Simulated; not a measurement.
# MnPb, r2SCAN: a self-consistent calculation at fixed positions

Program: an electronic-structure code (development build), plane waves with its own PAW datasets. The cell is a known structure type with other elements put in, then strained and with its atoms displaced. It was generated, and needn't be a real material.

## Input

Lengths are in Å, energies in eV and positions fractional. Keys for the starting density, mixing and convergence are left out.

```yaml
crystal:
  lattice:
    - [-0.094036, 2.913344, 3.082201]
    - [2.815185, 0.009798, 2.978367]
    - [2.924129, 2.918455, -0.099147]
  atoms:
    - { symbol: Mn, position: [0.98254, 0.019902, 0.988859] }
    - { symbol: Pb, position: [0.245073, 0.248558, 0.25361] }
kpoints:
  mp_grid: { grid: [5, 5, 5], shift: [0.5, 0.0, 0.0] }
magnetization:
  spin_polarized: false
scf:
  occupations: { method: fermi_dirac }
  lower_state_search: "off"
hamiltonian:
  pseudopotentials: { kind: paw }
  xc: r2scan
basis:
  ecutwfc: 500
```

## Result

- Free energy: -15820.8572 eV per cell, -7910.4286 eV per atom (its zero depends on the PAW datasets)
- Energy extrapolated to zero smearing: -15820.7483 eV per cell
- Valence electrons: 29
- k-points at the start of the run: 63
- Spin: not polarised

Electrons near each atom are the smooth valence density's integral over a sphere (radii in Å: Mn 1.40, Pb 1.40). The spheres may overlap, only waves up to 11 Å⁻¹ are summed, and the values aren't ionic charges.

| Atom | Electrons |
|---|---|
| Mn 1 | 14.39 |
| Pb 2 | 12.29 |

Long-wave Fourier components of the smooth valence density, as its integral over the cell times exp(-iG·r), in electrons:

| h k l | d, Å | Re | Im |
|---|---|---|---|
| 0 0 1 | 3.504 | 11.1 | -7.89 |
| 1 0 0 | 3.495 | 11.5 | -7.42 |
| 1 1 1 | 3.356 | 10.9 | 8.95 |
| 0 1 0 | 3.340 | 11.0 | -9.70 |
| 1 1 0 | 3.075 | 2.88 | -0.47 |
| 0 1 1 | 2.912 | 2.95 | -0.47 |
| 1 0 1 | 2.911 | 2.81 | 1.75 |
| 1 0 -1 | 2.189 | 13.2 | 0.59 |
| 2 1 1 | 2.116 | 12.6 | 1.53 |
| 0 1 -1 | 2.112 | 12.5 | -1.40 |
| 1 1 2 | 2.064 | 12.2 | 0.94 |
| 1 -1 0 | 2.053 | 12.0 | 1.90 |
| 1 2 1 | 2.046 | 12.2 | -0.43 |
| 1 1 -1 | 1.871 | 7.22 | -4.26 |

This state isn't known to be the ground state.
